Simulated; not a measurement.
# TaF3, a composed functional: a self-consistent calculation at fixed positions

Program: an electronic-structure code (development build), plane waves with its own PAW datasets. The cell is a known structure type with other elements put in, at an estimated volume, with no exact symmetry. It was generated, and needn't be a real material.

## Input

Lengths are in Å, energies in eV and positions fractional. Keys for the starting density, mixing and convergence are left out.

```yaml
crystal:
  lattice:
    - [3.8713477, -0.03254604, 0.00634506]
    - [-0.03254604, 3.85050689, 0.00110228]
    - [0.00634506, 0.00110228, 3.9674319]
  atoms:
    - { symbol: Ta, position: [0.988993, 0.010286, 0.000291] }
    - { symbol: F, position: [0.500119, 0.005025, 0.011241] }
    - { symbol: F, position: [0.998005, 0.509703, 0.957932] }
    - { symbol: F, position: [0.017178, 0.008152, 0.501546] }
kpoints:
  mp_grid: { grid: [5, 5, 5], shift: [0.0, 0.5, 0.0] }
magnetization:
  spin_polarized: false
scf:
  occupations: { method: fermi_dirac, width: 0.0589 }
  lower_state_search: "off"
hamiltonian:
  pseudopotentials: { kind: paw }
  xc: { exchange: r2scan, correlation: pbesol }
basis:
  ecutwfc: 500
```

## Result

- Free energy: -12391.4673 eV per cell, -3097.8668 eV per atom (its zero depends on the PAW datasets)
- Energy extrapolated to zero smearing: -12391.4581 eV per cell
- Valence electrons: 34
- k-points at the start of the run: 63
- Spin: not polarised

Electrons near each atom are the smooth valence density's integral over a sphere (radii in Å: Ta 1.40, F 0.96). The spheres may overlap, only waves up to 11 Å⁻¹ are summed, and the values aren't ionic charges.

| Atom | Electrons |
|---|---|
| Ta 1 | 12.21 |
| F 2 | 6.90 |
| F 3 | 6.90 |
| F 4 | 6.86 |

Long-wave Fourier components of the smooth valence density, as its integral over the cell times exp(-iG·r), in electrons:

| h k l | d, Å | Re | Im |
|---|---|---|---|
| 0 0 1 | 3.967 | 14.3 | 1.21 |
| 1 0 0 | 3.871 | 14.3 | -0.01 |
| 0 1 0 | 3.850 | 14.4 | -0.67 |
| 1 0 1 | 2.775 | 0.62 | 2.84 |
| 1 0 -1 | 2.766 | 0.64 | -0.72 |
| 0 1 1 | 2.764 | 0.85 | -1.68 |
| 0 1 -1 | 2.762 | 1.04 | 1.72 |
| 1 -1 0 | 2.753 | 0.73 | -0.04 |
| 1 1 0 | 2.707 | 0.62 | -0.37 |
| 1 -1 1 | 2.264 | -8.81 | -0.42 |
| 1 -1 -1 | 2.260 | -8.97 | 1.22 |
| 1 1 1 | 2.239 | -8.81 | 0.27 |
| 1 1 -1 | 2.233 | -8.72 | 1.90 |
| 0 0 2 | 1.984 | 14.9 | 1.35 |

This state isn't known to be the ground state.
